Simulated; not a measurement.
# V2As2P2, a composed functional: a self-consistent calculation at fixed positions

Program: an electronic-structure code (development build), plane waves with its own PAW datasets. The cell is a known structure type with other elements put in, at an estimated volume. It was generated, and needn't be a real material.

## Input

Lengths are in Å, energies in eV and positions fractional. Keys for the starting density, mixing and convergence are left out.

```yaml
crystal:
  lattice:
    - [4.379363, 0.0, 0.0]
    - [0.0, 4.379363, 0.0]
    - [0.0, 0.0, 6.347662]
  atoms:
    - { symbol: V, position: [0.0, 0.0, 0.0], spin: 2.0 }
    - { symbol: V, position: [0.5, 0.5, 0.0], spin: 2.0 }
    - { symbol: As, position: [0.0, 0.5, 0.758] }
    - { symbol: As, position: [0.5, 0.0, 0.242] }
    - { symbol: P, position: [0.0, 0.0, 0.5] }
    - { symbol: P, position: [0.5, 0.5, 0.5] }
kpoints:
  mp_grid: { grid: [4, 4, 3], shift: [0, 0, 0] }
magnetization:
  spin_polarized: true
scf:
  occupations: { method: gaussian, width: 0.054 }
hamiltonian:
  pseudopotentials: { kind: paw }
  xc: { exchange: pbe, correlation: pbe, exx: { coeff: 0.131 } }
basis:
  ecutwfc: 420
```

## Result

- Free energy: -17044.7655 eV per cell, -2840.7943 eV per atom (its zero depends on the PAW datasets)
- Energy extrapolated to zero smearing: -17044.7655 eV per cell
- Valence electrons: 66
- k-points at the start of the run: 12
- Spin: collinear
- Total spin moment of the cell: about -0.2 μB

Electrons near each atom are the smooth valence density's integral over a sphere (radii in Å: V 1.40, As 1.40, P 1.39). The spheres may overlap, only waves up to 11 Å⁻¹ are summed, and the values aren't ionic charges. The spin moments are the program's own, from other spheres that don't overlap.

| Atom | Electrons | Spin moment, μB |
|---|---|---|
| V 1 | 11.89 | 2.36 |
| V 2 | 11.89 | -2.38 |
| As 3 | 14.08 | -0.02 |
| As 4 | 14.08 | -0.02 |
| P 5 | 4.07 | -0.01 |
| P 6 | 4.07 | -0.09 |

Long-wave Fourier components of the smooth valence density, as its integral over the cell times exp(-iG·r), in electrons:

| h k l | d, Å | Re | Im |
|---|---|---|---|
| 0 0 1 | 6.348 | 16.6 | 0.00 |
| 0 1 1 | 3.605 | 0.00 | -22.2 |
| 0 1 -1 | 3.605 | 0.00 | 22.2 |
| 1 0 1 | 3.605 | 0.00 | 22.2 |
| 1 0 -1 | 3.605 | 0.00 | -22.2 |
| 0 0 2 | 3.174 | 0.49 | 0.00 |
| 1 1 0 | 3.097 | 0.10 | 0.00 |
| 1 -1 0 | 3.097 | 0.10 | 0.00 |
| 1 1 1 | 2.783 | 11.9 | 0.00 |
| 1 1 -1 | 2.783 | 11.9 | 0.00 |
| 1 -1 1 | 2.783 | 11.9 | 0.00 |
| 1 -1 -1 | 2.783 | 11.9 | 0.00 |
| 0 1 2 | 2.570 | -0.01 | -1.90 |
| 0 1 -2 | 2.570 | -0.01 | 1.90 |

This state isn't known to be the ground state.
